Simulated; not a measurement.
# KCeS2, r2SCAN: a self-consistent calculation at fixed positions

Program: an electronic-structure code (development build), plane waves with its own PAW datasets. The cell is a known structure type with other elements put in, at an estimated volume. It was generated, and needn't be a real material.

## Input

Lengths are in Å, energies in eV and positions fractional. Keys for the starting density, mixing and convergence are left out.

```yaml
crystal:
  lattice:
    - [2.007403, 3.476921, 0.0]
    - [-2.007403, 3.476921, 0.0]
    - [0.0, -2.317947, 7.351203]
  atoms:
    - { symbol: K, position: [0.0, 0.0, 0.0] }
    - { symbol: Ce, position: [0.5, 0.5, 0.5] }
    - { symbol: S, position: [0.23376, 0.23376, 0.70128] }
    - { symbol: S, position: [0.76624, 0.76624, 0.29872] }
kpoints:
  mp_grid: { grid: [5, 5, 3], shift: [0.0, 0.0, 0.0] }
magnetization:
  spin_polarized: false
scf:
  occupations: { method: fermi_dirac }
  lower_state_search: standard
hamiltonian:
  pseudopotentials: { kind: paw }
  xc: r2scan
basis:
  ecutwfc: 500
```

## Result

- Free energy: -9951.7591 eV per cell, -2487.9398 eV per atom (its zero depends on the PAW datasets)
- Energy extrapolated to zero smearing: -9951.6427 eV per cell
- Valence electrons: 33
- k-points at the start of the run: 24
- Spin: not polarised

Electrons near each atom are the smooth valence density's integral over a sphere (radii in Å: K 1.40, Ce 1.40, S 1.32). The spheres may overlap, only waves up to 11 Å⁻¹ are summed, and the values aren't ionic charges.

| Atom | Electrons |
|---|---|
| K 1 | 7.86 |
| Ce 2 | 9.38 |
| S 3 | 5.47 |
| S 4 | 5.47 |

Long-wave Fourier components of the smooth valence density, as its integral over the cell times exp(-iG·r), in electrons:

| h k l | d, Å | Re | Im |
|---|---|---|---|
| 0 0 1 | 7.351 | -5.28 | 0.00 |
| 0 0 2 | 3.676 | 6.07 | 0.00 |
| 1 0 0 | 3.434 | 0.78 | 0.00 |
| 1 1 -1 | 3.434 | 0.78 | 0.00 |
| 0 1 0 | 3.434 | 0.78 | 0.00 |
| 1 0 -1 | 3.316 | 4.63 | 0.00 |
| 1 1 0 | 3.316 | 4.63 | 0.00 |
| 0 1 -1 | 3.316 | 4.63 | 0.00 |
| 1 0 1 | 2.941 | 14.2 | 0.00 |
| 0 1 1 | 2.941 | 14.2 | 0.00 |
| 1 1 -2 | 2.941 | 14.2 | 0.00 |
| 1 0 -2 | 2.731 | 2.95 | 0.00 |
| 0 1 -2 | 2.731 | 2.95 | 0.00 |
| 1 1 1 | 2.731 | 2.95 | 0.00 |

This state isn't known to be the ground state.
